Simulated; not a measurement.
# Be2, r2SCAN: a self-consistent calculation at fixed positions

Program: an electronic-structure code (development build), plane waves with its own PAW datasets. The cell matches entry 9012022 of the Crystallography Open Database, at 0.993 times its volume per atom.

## Input

Lengths are in Å, energies in eV and positions fractional. Keys for the starting density, mixing and convergence are left out.

```yaml
crystal:
  lattice:
    - [2.3087589, 0.0, 0.0]
    - [-1.15437945, 1.99944108, 0.0]
    - [0.0, 0.0, 3.61080314]
  atoms:
    - { symbol: Be, position: [0.33333, 0.66667, 0.25] }
    - { symbol: Be, position: [0.66666, 0.33333, 0.75] }
kpoints:
  mp_grid: { grid: [9, 9, 5], shift: [0.0, 0.0, 0.0] }
magnetization:
  spin_polarized: false
scf:
  occupations: { method: fermi_dirac, width: 0.0158 }
  lower_state_search: "off"
hamiltonian:
  pseudopotentials: { kind: paw }
  xc: r2scan
basis:
  ecutwfc: 500
```

## Result

- Free energy: -186.6692 eV per cell, -93.3346 eV per atom (its zero depends on the PAW datasets)
- Energy extrapolated to zero smearing: -186.6690 eV per cell
- Valence electrons: 4
- k-points at the start of the run: 36
- Spin: not polarised

Electrons near each atom are the smooth valence density's integral over a sphere (radii in Å: Be 1.31). The spheres may overlap, only waves up to 11 Å⁻¹ are summed, and the values aren't ionic charges.

| Atom | Electrons |
|---|---|
| Be 1 | 2.28 |
| Be 2 | 2.28 |

Long-wave Fourier components of the smooth valence density, as its integral over the cell times exp(-iG·r), in electrons:

| h k l | d, Å | Re | Im |
|---|---|---|---|
| 0 1 0 | 1.999 | -0.07 | 0.00 |
| 1 0 0 | 1.999 | -0.07 | 0.00 |
| 1 -1 0 | 1.999 | -0.07 | 0.00 |
| 0 0 2 | 1.805 | 0.08 | 0.00 |
| 0 1 1 | 1.749 | -0.10 | 0.00 |
| 0 1 -1 | 1.749 | 0.10 | 0.00 |
| 1 0 1 | 1.749 | 0.10 | 0.00 |
| 1 0 -1 | 1.749 | -0.10 | 0.00 |
| 1 -1 1 | 1.749 | -0.10 | 0.00 |
| 1 -1 -1 | 1.749 | 0.10 | 0.00 |
| 0 1 2 | 1.340 | -0.04 | 0.00 |
| 0 1 -2 | 1.340 | -0.04 | 0.00 |
| 1 0 2 | 1.340 | -0.04 | 0.00 |
| 1 0 -2 | 1.340 | -0.04 | 0.00 |

This state isn't known to be the ground state.
